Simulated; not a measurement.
# La4Ni4O12, PBE: a self-consistent calculation at fixed positions

Program: an electronic-structure code (development build), plane waves with its own PAW datasets. The cell matches entry 1000308 of the Crystallography Open Database, at 1.014 times its volume per atom.

## Input

Lengths are in Å, energies in eV and positions fractional. Keys for the starting density, mixing and convergence are left out.

```yaml
crystal:
  lattice:
    - [5.47881746, 3.16319705, 8.77480815]
    - [-2.73940873, 1.58159852, 4.38740407]
    - [0.0, -3.16319705, 4.38740407]
  atoms:
    - { symbol: La, position: [0.125, 0.25, 0.25] }
    - { symbol: La, position: [0.625, 0.25, 0.25] }
    - { symbol: La, position: [0.375, 0.75, 0.75] }
    - { symbol: La, position: [0.875, 0.75, 0.75] }
    - { symbol: Ni, position: [0.0, 0.0, 0.0], spin: -1.7 }
    - { symbol: Ni, position: [0.5, 0.0, 0.0], spin: 1.7 }
    - { symbol: Ni, position: [0.25, 0.5, 0.5], spin: 1.7 }
    - { symbol: Ni, position: [0.75, 0.5, 0.5], spin: 1.7 }
    - { symbol: O, position: [0.3984, 0.7032, 0.25] }
    - { symbol: O, position: [0.8984, 0.7032, 0.25] }
    - { symbol: O, position: [0.125, 0.7968, 0.7032] }
    - { symbol: O, position: [0.625, 0.7968, 0.7032] }
    - { symbol: O, position: [0.3516, 0.25, 0.7968] }
    - { symbol: O, position: [0.8516, 0.25, 0.7968] }
    - { symbol: O, position: [0.1016, 0.2968, 0.75] }
    - { symbol: O, position: [0.6016, 0.2968, 0.75] }
    - { symbol: O, position: [0.375, 0.2032, 0.2968] }
    - { symbol: O, position: [0.875, 0.2032, 0.2968] }
    - { symbol: O, position: [0.1484, 0.75, 0.2032] }
    - { symbol: O, position: [0.6484, 0.75, 0.2032] }
kpoints:
  mp_grid: { grid: [2, 4, 4], shift: [0.5, 0.5, 0.5] }
magnetization:
  spin_polarized: true
scf:
  occupations: { method: fermi_dirac, width: 0.0472 }
  lower_state_search: "off"
hamiltonian:
  pseudopotentials: { kind: paw }
  xc: pbe
basis:
  ecutwfc: 420
```

## Result

- Free energy: -55181.7557 eV per cell, -2759.0878 eV per atom (its zero depends on the PAW datasets)
- Valence electrons: 188
- Spin: collinear
- Total spin moment of the cell: about 0.0 μB

Electrons near each atom are the smooth valence density's integral over a sphere (radii in Å: La 1.40, Ni 1.38, O 0.95). The spheres may overlap, only waves up to 11 Å⁻¹ are summed, and the values aren't ionic charges. The spin moments are the program's own, from other spheres that don't overlap.

| Atom | Electrons | Spin moment, μB |
|---|---|---|
| La 1 | 8.14 | 0.00 |
| La 2 | 8.14 | 0.00 |
| La 3 | 8.14 | 0.00 |
| La 4 | 8.14 | 0.00 |
| Ni 5 | 18.52 | -0.60 |
| Ni 6 | 18.52 | 0.60 |
| Ni 7 | 18.53 | 0.00 |
| Ni 8 | 18.53 | 0.00 |
| O 9 | 5.67 | -0.01 |
| O 10 | 5.67 | 0.01 |
| O 11 | 5.67 | 0.01 |
| O 12 | 5.67 | -0.01 |
| O 13 | 5.67 | -0.01 |
| O 14 | 5.67 | 0.01 |
| O 15 | 5.67 | 0.01 |
| O 16 | 5.67 | -0.01 |
| O 17 | 5.67 | -0.01 |
| O 18 | 5.67 | 0.01 |
| O 19 | 5.67 | 0.01 |
| O 20 | 5.67 | -0.01 |

Long-wave Fourier components of the smooth valence density, as its integral over the cell times exp(-iG·r), in electrons:

| h k l | d, Å | Re | Im |
|---|---|---|---|
| 2 1 0 | 3.849 | 55.0 | 0.00 |
| 2 0 1 | 3.849 | 55.0 | 0.00 |
| 0 1 1 | 3.849 | 55.0 | 0.00 |
| 2 0 -1 | 2.739 | 46.7 | 0.00 |
| 0 1 -1 | 2.739 | 46.7 | 0.00 |
| 2 -1 0 | 2.739 | 46.7 | 0.00 |
| 2 1 2 | 2.704 | 48.9 | 0.00 |
| 4 1 1 | 2.704 | 48.9 | 0.00 |
| 2 2 1 | 2.704 | 48.9 | 0.00 |
| 4 1 0 | 2.324 | -16.6 | 0.00 |
| 0 1 2 | 2.324 | 16.6 | 0.00 |
| 2 0 2 | 2.324 | -16.6 | 0.00 |
| 2 2 0 | 2.324 | 16.6 | 0.00 |
| 4 0 1 | 2.324 | 16.6 | 0.00 |

This state isn't known to be the ground state.
